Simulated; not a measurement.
# Br6B2, a composed functional: a self-consistent calculation at fixed positions

Program: an electronic-structure code (development build), plane waves with its own PAW datasets. The cell is disordered. It was generated, and needn't be a real material.

## Input

Lengths are in Å, energies in eV and positions fractional. Keys for the starting density, mixing and convergence are left out.

```yaml
crystal:
  lattice:
    - [7.150532, 0.416724, 0.606573]
    - [-0.611704, 6.010611, -0.56572]
    - [-1.072702, -0.293663, 5.895071]
  atoms:
    - { symbol: Br, position: [0.116748, 0.660853, 0.165855] }
    - { symbol: Br, position: [0.973267, 0.91332, 0.644421] }
    - { symbol: Br, position: [0.764759, 0.392969, 0.816885] }
    - { symbol: Br, position: [0.487331, 0.968966, 0.536441] }
    - { symbol: Br, position: [0.332576, 0.12057, 0.037114] }
    - { symbol: Br, position: [0.200017, 0.443207, 0.646653] }
    - { symbol: B, position: [0.89761, 0.236299, 0.270891] }
    - { symbol: B, position: [0.551888, 0.484029, 0.372808] }
kpoints:
  mp_grid: { grid: [3, 3, 3], shift: [0.0, 0.5, 0.0] }
magnetization:
  spin_polarized: false
scf:
  occupations: { method: cold, width: 0.0485 }
  lower_state_search: "off"
hamiltonian:
  pseudopotentials: { kind: paw }
  xc: { exchange: r2scan, correlation: pbesol }
basis:
  ecutwfc: 500
```

## Result

- Free energy: -17096.8824 eV per cell, -2137.1103 eV per atom (its zero depends on the PAW datasets)
- Energy extrapolated to zero smearing: -17096.8827 eV per cell
- Valence electrons: 48
- k-points at the start of the run: 14
- Spin: not polarised

Electrons near each atom are the smooth valence density's integral over a sphere (radii in Å: Br 1.40, B 1.15). The spheres may overlap, only waves up to 11 Å⁻¹ are summed, and the values aren't ionic charges.

| Atom | Electrons |
|---|---|
| Br 1 | 5.82 |
| Br 2 | 5.81 |
| Br 3 | 5.85 |
| Br 4 | 5.82 |
| Br 5 | 5.81 |
| Br 6 | 5.81 |
| B 7 | 1.70 |
| B 8 | 1.71 |

Long-wave Fourier components of the smooth valence density, as its integral over the cell times exp(-iG·r), in electrons:

| h k l | d, Å | Re | Im |
|---|---|---|---|
| 1 0 0 | 7.139 | 3.44 | -6.20 |
| 0 1 0 | 6.011 | -0.21 | -2.92 |
| 0 0 1 | 5.921 | -3.49 | 5.41 |
| 1 0 -1 | 4.813 | 5.18 | -3.24 |
| 1 -1 0 | 4.749 | -6.27 | -5.17 |
| 0 1 -1 | 4.517 | -5.24 | -3.21 |
| 1 1 0 | 4.461 | -2.09 | 3.07 |
| 1 0 1 | 4.340 | -2.01 | -0.13 |
| 0 1 1 | 3.972 | 0.03 | -3.16 |
| 1 1 -1 | 3.874 | -0.87 | -2.49 |
| 1 -1 1 | 3.762 | -2.07 | -4.61 |
| 1 -1 -1 | 3.650 | -0.93 | -9.26 |
| 2 0 0 | 3.570 | 0.47 | 0.28 |
| 1 1 1 | 3.316 | 0.51 | -2.14 |

This state isn't known to be the ground state.
